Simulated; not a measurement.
# Mo2Cu4O6, PBE with spin-orbit coupling: a self-consistent calculation at fixed positions

Program: an electronic-structure code (development build), plane waves with its own PAW datasets. The cell is a known structure type with other elements put in, at an estimated volume. It was generated, and needn't be a real material.

## Input

Lengths are in Å, energies in eV and positions fractional. Keys for the starting density, mixing and convergence are left out.

```yaml
crystal:
  lattice:
    - [3.990088, 0.0, 0.0]
    - [0.0, 9.326832, 0.0]
    - [0.0, 0.0, 3.182096]
  atoms:
    - { symbol: Mo, position: [0.25, 0.25, 0.369] }
    - { symbol: Mo, position: [0.75, 0.75, 0.631] }
    - { symbol: Cu, position: [0.75, 0.086, 0.82] }
    - { symbol: Cu, position: [0.75, 0.414, 0.82] }
    - { symbol: Cu, position: [0.25, 0.914, 0.18] }
    - { symbol: Cu, position: [0.25, 0.586, 0.18] }
    - { symbol: O, position: [0.75, 0.25, 0.453] }
    - { symbol: O, position: [0.25, 0.75, 0.547] }
    - { symbol: O, position: [0.25, 0.094, 0.869] }
    - { symbol: O, position: [0.25, 0.406, 0.869] }
    - { symbol: O, position: [0.75, 0.906, 0.131] }
    - { symbol: O, position: [0.75, 0.594, 0.131] }
kpoints:
  mp_grid: { grid: [5, 2, 6], shift: [0.5, 0.5, 0.0] }
magnetization:
  noncollinear: true
  spin_orbit: true
scf:
  occupations: { method: fermi_dirac, width: 0.0249 }
hamiltonian:
  pseudopotentials: { kind: paw_fr }
  xc: pbe
basis:
  ecutwfc: 420
```

## Result

- Free energy: -39812.7555 eV per cell, -3317.7296 eV per atom (its zero depends on the PAW datasets)
- Energy extrapolated to zero smearing: -39812.7413 eV per cell
- Valence electrons: 140
- k-points at the start of the run: 12
- Spin: spinor wavefunctions, with every site's spin moment under 0.01 μB

Electrons near each atom are the smooth valence density's integral over a sphere (radii in Å: Mo 1.40, Cu 1.40, O 0.95). The spheres may overlap, only waves up to 11 Å⁻¹ are summed, and the values aren't ionic charges.

| Atom | Electrons |
|---|---|
| Mo 1 | 12.94 |
| Mo 2 | 12.94 |
| Cu 3 | 19.18 |
| Cu 4 | 19.18 |
| Cu 5 | 19.18 |
| Cu 6 | 19.18 |
| O 7 | 5.82 |
| O 8 | 5.82 |
| O 9 | 5.76 |
| O 10 | 5.76 |
| O 11 | 5.76 |
| O 12 | 5.76 |

Long-wave Fourier components of the smooth valence density, as its integral over the cell times exp(-iG·r), in electrons:

| h k l | d, Å | Re | Im |
|---|---|---|---|
| 0 2 0 | 4.663 | 7.93 | 0.00 |
| 1 1 0 | 3.668 | 13.0 | 0.00 |
| 1 -1 0 | 3.668 | -13.0 | 0.00 |
| 0 0 1 | 3.182 | 18.1 | 0.00 |
| 0 1 1 | 3.012 | 20.5 | 0.00 |
| 0 1 -1 | 3.012 | -20.5 | 0.00 |
| 0 2 1 | 2.628 | 31.7 | 0.00 |
| 0 2 -1 | 2.628 | 31.7 | 0.00 |
| 1 0 1 | 2.488 | -43.5 | 0.00 |
| 1 0 -1 | 2.488 | 43.5 | 0.00 |
| 1 3 0 | 2.452 | 42.2 | 0.00 |
| 1 -3 0 | 2.452 | -42.2 | 0.00 |
| 1 1 1 | 2.404 | 6.68 | 0.00 |
| 1 1 -1 | 2.404 | 6.68 | 0.00 |

This state isn't known to be the ground state.
